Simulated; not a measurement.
# K4Ag2N8Nb2, PBE: a self-consistent calculation at fixed positions

Program: an electronic-structure code (development build), plane waves with its own PAW datasets. The cell is a known structure type with other elements put in, at an estimated volume. It was generated, and needn't be a real material.

## Input

Lengths are in Å, energies in eV and positions fractional. Keys for the starting density, mixing and convergence are left out.

```yaml
crystal:
  lattice:
    - [-5.362181, 0.0, 0.0]
    - [2.681091, 0.0, 10.267766]
    - [2.681091, 5.985638, 0.0]
  atoms:
    - { symbol: K, position: [0.55557, 0.11114, 0.75] }
    - { symbol: K, position: [0.19443, 0.38886, 0.75] }
    - { symbol: K, position: [0.44443, 0.88886, 0.25] }
    - { symbol: K, position: [0.80557, 0.61114, 0.25] }
    - { symbol: Ag, position: [0.875, 0.75, 0.75] }
    - { symbol: Ag, position: [0.125, 0.25, 0.25] }
    - { symbol: "N", position: [0.24972, 0.13322, 0.04302] }
    - { symbol: "N", position: [0.8835, 0.13322, 0.45698] }
    - { symbol: "N", position: [0.57348, 0.36678, 0.45698] }
    - { symbol: "N", position: [0.7933, 0.36678, 0.04302] }
    - { symbol: "N", position: [0.75028, 0.86678, 0.95698] }
    - { symbol: "N", position: [0.1165, 0.86678, 0.54302] }
    - { symbol: "N", position: [0.42652, 0.63322, 0.54302] }
    - { symbol: "N", position: [0.2067, 0.63322, 0.95698] }
    - { symbol: Nb, position: [0.375, 0.75, 0.75] }
    - { symbol: Nb, position: [0.625, 0.25, 0.25] }
kpoints:
  mp_grid: { grid: [4, 2, 3], shift: [0.5, 0.5, 0.5] }
magnetization:
  spin_polarized: false
scf:
  occupations: { method: fermi_dirac, width: 0.0653 }
  lower_state_search: "off"
hamiltonian:
  pseudopotentials: { kind: paw }
  xc: pbe
basis:
  ecutwfc: 420
```

## Result

- Free energy: -33497.7455 eV per cell, -2093.6091 eV per atom (its zero depends on the PAW datasets)
- Energy extrapolated to zero smearing: -33497.5923 eV per cell
- Valence electrons: 140
- k-points at the start of the run: 12
- Spin: not polarised

Electrons near each atom are the smooth valence density's integral over a sphere (radii in Å: K 1.40, Ag 1.40, N 1.02, Nb 1.40). The spheres may overlap, only waves up to 11 Å⁻¹ are summed, and the values aren't ionic charges.

| Atom | Electrons |
|---|---|
| K 1 | 7.83 |
| K 2 | 7.83 |
| K 3 | 7.83 |
| K 4 | 7.83 |
| Ag 5 | 18.12 |
| Ag 6 | 18.12 |
| N 7 | 4.52 |
| N 8 | 4.52 |
| N 9 | 4.52 |
| N 10 | 4.52 |
| N 11 | 4.52 |
| N 12 | 4.52 |
| N 13 | 4.52 |
| N 14 | 4.52 |
| Nb 15 | 11.81 |
| Nb 16 | 11.81 |

Long-wave Fourier components of the smooth valence density, as its integral over the cell times exp(-iG·r), in electrons:

| h k l | d, Å | Re | Im |
|---|---|---|---|
| 0 1 1 | 5.171 | -41.5 | 0.00 |
| 0 1 -1 | 5.171 | 41.5 | 0.00 |
| 0 2 0 | 5.134 | -51.1 | 0.00 |
| 1 0 -1 | 4.760 | 1.82 | 0.00 |
| 1 -1 0 | 4.760 | 1.82 | 0.00 |
| 1 -1 -1 | 4.760 | -1.82 | 0.00 |
| 1 0 0 | 4.760 | 1.82 | 0.00 |
| 1 1 -1 | 3.981 | 11.3 | 0.00 |
| 1 -2 0 | 3.981 | -11.3 | 0.00 |
| 1 -2 -1 | 3.981 | -11.3 | 0.00 |
| 1 1 0 | 3.981 | -11.3 | 0.00 |
| 1 0 1 | 3.163 | 3.01 | 0.00 |
| 1 0 -2 | 3.163 | 3.01 | 0.00 |
| 1 -1 1 | 3.163 | -3.01 | 0.00 |

This state isn't known to be the ground state.
